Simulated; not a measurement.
# SrFeO2, r2SCAN +U with spin-orbit coupling: a self-consistent calculation at fixed positions

Program: an electronic-structure code (development build), plane waves with its own PAW datasets. The cell is strained, with displaced atoms. It was generated, and needn't be a real material.

## Input

Lengths are in Å, energies in eV and positions fractional. Keys for the starting density, mixing and convergence are left out.

```yaml
crystal:
  lattice:
    - [4.009147, 0.026215, 0.134752]
    - [0.026215, 4.011825, -0.01178]
    - [0.117321, -0.010256, 3.519692]
  atoms:
    - { symbol: Sr, position: [0.50684, 0.488405, 0.521575] }
    - { symbol: Fe, position: [0.010942, 0.976891, 0.97569], spin: 4, spin_axis: [-0.11443, 0.21084, 0.9708] }
    - { symbol: O, position: [0.505625, 0.991689, 0.984153] }
    - { symbol: O, position: [0.007318, 0.483892, 0.9752] }
kpoints:
  mp_grid: { grid: [5, 5, 5], shift: [0.0, 0.0, 0.5] }
magnetization:
  noncollinear: true
  spin_orbit: true
scf:
  occupations: { method: methfessel_paxton, width: 0.0484 }
hamiltonian:
  pseudopotentials: { kind: paw_fr }
  xc: r2scan
  hubbard:
    projectors: all-electron-ortho-atomic
    sites: [{ species: Fe, l: d, u_eff: 1.07 }]
basis:
  ecutwfc: 500
```

## Result

- Free energy: -9175.6441 eV per cell, -2293.9110 eV per atom (its zero depends on the PAW datasets)
- Energy extrapolated to zero smearing: -9175.6439 eV per cell
- Valence electrons: 38
- k-points at the start of the run: 125
- Spin: spinor wavefunctions
- Total spin moment of the cell: about (-0.5, 0.8, 3.8) μB

Electrons near each atom are the smooth valence density's integral over a sphere (radii in Å: Sr 1.40, Fe 1.40, O 0.95). The spheres may overlap, only waves up to 11 Å⁻¹ are summed, and the values aren't ionic charges. The spin moments are the program's own, under a smooth weight round each atom that overlaps its neighbours', so an atom can show some of a neighbour's spin and they needn't add up to the total.

| Atom | Electrons | Spin moment (x, y, z), μB |
|---|---|---|
| Sr 1 | 8.10 | 0.00, 0.00, -0.01 |
| Fe 2 | 15.64 | -0.40, 0.73, 3.37 |
| O 3 | 5.72 | -0.05, 0.09, 0.40 |
| O 4 | 5.73 | -0.05, 0.09, 0.40 |

Eigenvalues of the Hubbard occupation matrices (spin and orbital together):

- Fe 2 3d: 0.06 0.07 0.10 0.21 0.84 0.95 0.98 1.00 1.00 1.00

Long-wave Fourier components of the smooth valence density, as the integral over the cell of the density times exp(-iG·r), in electrons:

| h k l | d, Å | Re | Im |
|---|---|---|---|
| 0 1 0 | 4.011 | 6.55 | 1.16 |
| 1 0 0 | 4.002 | 6.62 | -0.68 |
| 0 0 1 | 3.514 | 16.4 | 3.87 |
| 1 1 0 | 2.852 | 6.53 | 0.65 |
| 1 -1 0 | 2.814 | 6.27 | -1.81 |
| 1 0 1 | 2.733 | 14.7 | 0.36 |
| 0 1 -1 | 2.652 | 14.3 | 0.77 |
| 0 1 1 | 2.635 | 13.9 | 2.38 |
| 1 0 -1 | 2.557 | 13.6 | -2.16 |
| 1 1 1 | 2.263 | -0.94 | 1.29 |
| 1 -1 1 | 2.254 | -0.70 | 0.10 |
| 1 1 -1 | 2.169 | -0.49 | -0.52 |
| 1 -1 -1 | 2.143 | -0.84 | -1.63 |
| 0 2 0 | 2.006 | 16.5 | 3.73 |

This state isn't known to be the ground state.
